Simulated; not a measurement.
# VMg15O16, PBEsol: a self-consistent calculation at fixed positions

Program: an electronic-structure code (development build), plane waves with its own PAW datasets. The cell is a crystal's, with a point defect. It was generated, and needn't be a real material.

## Input

Lengths are in Å, energies in eV and positions fractional. Keys for the starting density, mixing and convergence are left out.

```yaml
crystal:
  lattice:
    - [-4.19371019, 4.19371019, 4.19371019]
    - [4.19371019, -4.19371019, 4.19371019]
    - [4.19371019, 4.19371019, -4.19371019]
  atoms:
    - { symbol: V, position: [0.0, 0.0, 0.0], spin: 2.0 }
    - { symbol: Mg, position: [0.0, 0.25, 0.75] }
    - { symbol: Mg, position: [0.0, 0.5, 0.5] }
    - { symbol: Mg, position: [0.0, 0.75, 0.25] }
    - { symbol: Mg, position: [0.25, 0.0, 0.75] }
    - { symbol: Mg, position: [0.25, 0.25, 0.5] }
    - { symbol: Mg, position: [0.25, 0.5, 0.25] }
    - { symbol: Mg, position: [0.25, 0.75, 0.0] }
    - { symbol: Mg, position: [0.5, 0.0, 0.5] }
    - { symbol: Mg, position: [0.5, 0.25, 0.25] }
    - { symbol: Mg, position: [0.5, 0.5, 0.0] }
    - { symbol: Mg, position: [0.5, 0.75, 0.75] }
    - { symbol: Mg, position: [0.75, 0.0, 0.25] }
    - { symbol: Mg, position: [0.75, 0.25, 0.0] }
    - { symbol: Mg, position: [0.75, 0.5, 0.75] }
    - { symbol: Mg, position: [0.75, 0.75, 0.5] }
    - { symbol: O, position: [0.5, 0.5, 0.5] }
    - { symbol: O, position: [0.5, 0.75, 0.25] }
    - { symbol: O, position: [0.5, 0.0, 0.0] }
    - { symbol: O, position: [0.5, 0.25, 0.75] }
    - { symbol: O, position: [0.75, 0.5, 0.25] }
    - { symbol: O, position: [0.75, 0.75, 0.0] }
    - { symbol: O, position: [0.75, 0.0, 0.75] }
    - { symbol: O, position: [0.75, 0.25, 0.5] }
    - { symbol: O, position: [0.0, 0.5, 0.0] }
    - { symbol: O, position: [0.0, 0.75, 0.75] }
    - { symbol: O, position: [0.0, 0.0, 0.5] }
    - { symbol: O, position: [0.0, 0.25, 0.25] }
    - { symbol: O, position: [0.25, 0.5, 0.75] }
    - { symbol: O, position: [0.25, 0.75, 0.5] }
    - { symbol: O, position: [0.25, 0.0, 0.25] }
    - { symbol: O, position: [0.25, 0.25, 0.0] }
kpoints:
  mp_grid: { grid: [3, 3, 3], shift: [0.0, 0.0, 0.0] }
magnetization:
  spin_polarized: true
scf:
  occupations: { method: fermi_dirac, width: 0.0106 }
hamiltonian:
  pseudopotentials: { kind: paw }
  xc: pbesol
basis:
  ecutwfc: 420
total_charge: 1
```

## Result

- Free energy: -40596.0684 eV per cell, -1268.6271 eV per atom (its zero depends on the PAW datasets)
- Energy extrapolated to zero smearing: -40596.0592 eV per cell
- Valence electrons: 258
- k-points at the start of the run: 4
- Spin: collinear

Electrons near each atom are the smooth valence density's integral over a sphere (radii in Å: V 1.40, Mg 1.40, O 0.95). The spheres may overlap, only waves up to 11 Å⁻¹ are summed, and the values aren't ionic charges. The spin moments are the program's own, from other spheres that don't overlap.

| Atom | Electrons | Spin moment, μB |
|---|---|---|
| V 1 | 12.50 | 1.54 |
| Mg 2 | 9.78 | 0.00 |
| Mg 3 | 9.76 | 0.00 |
| Mg 4 | 9.78 | 0.00 |
| Mg 5 | 9.78 | 0.00 |
| Mg 6 | 9.78 | 0.00 |
| Mg 7 | 9.78 | 0.00 |
| Mg 8 | 9.78 | 0.00 |
| Mg 9 | 9.76 | 0.00 |
| Mg 10 | 9.78 | 0.00 |
| Mg 11 | 9.76 | 0.00 |
| Mg 12 | 9.78 | 0.00 |
| Mg 13 | 9.78 | 0.00 |
| Mg 14 | 9.78 | 0.00 |
| Mg 15 | 9.78 | 0.00 |
| Mg 16 | 9.78 | 0.00 |
| O 17 | 5.77 | 0.00 |
| O 18 | 5.76 | 0.00 |
| O 19 | 5.77 | 0.00 |
| O 20 | 5.76 | 0.00 |
| O 21 | 5.76 | 0.00 |
| O 22 | 5.76 | 0.01 |
| O 23 | 5.76 | 0.01 |
| O 24 | 5.76 | 0.00 |
| O 25 | 5.77 | 0.00 |
| O 26 | 5.76 | 0.01 |
| O 27 | 5.77 | 0.00 |
| O 28 | 5.76 | 0.01 |
| O 29 | 5.76 | 0.00 |
| O 30 | 5.76 | 0.00 |
| O 31 | 5.76 | 0.01 |
| O 32 | 5.76 | 0.01 |

Long-wave Fourier components of the smooth valence density, as its integral over the cell times exp(-iG·r), in electrons:

| h k l | d, Å | Re | Im |
|---|---|---|---|
| 0 0 1 | 5.931 | 2.30 | 0.00 |
| 0 1 0 | 5.931 | 2.30 | 0.00 |
| 0 1 -1 | 5.931 | 2.30 | 0.00 |
| 1 0 0 | 5.931 | 2.30 | 0.00 |
| 1 0 -1 | 5.931 | 2.30 | 0.00 |
| 1 -1 0 | 5.931 | 2.30 | 0.00 |
| 1 1 -1 | 4.194 | 1.76 | 0.00 |
| 1 -1 1 | 4.194 | 1.76 | 0.00 |
| 1 -1 -1 | 4.194 | 1.76 | 0.00 |
| 0 1 1 | 3.424 | 1.58 | 0.00 |
| 0 1 -2 | 3.424 | 1.58 | 0.00 |
| 0 2 -1 | 3.424 | 1.58 | 0.00 |
| 1 0 1 | 3.424 | 1.58 | 0.00 |
| 1 0 -2 | 3.424 | 1.58 | 0.00 |

This state isn't known to be the ground state.
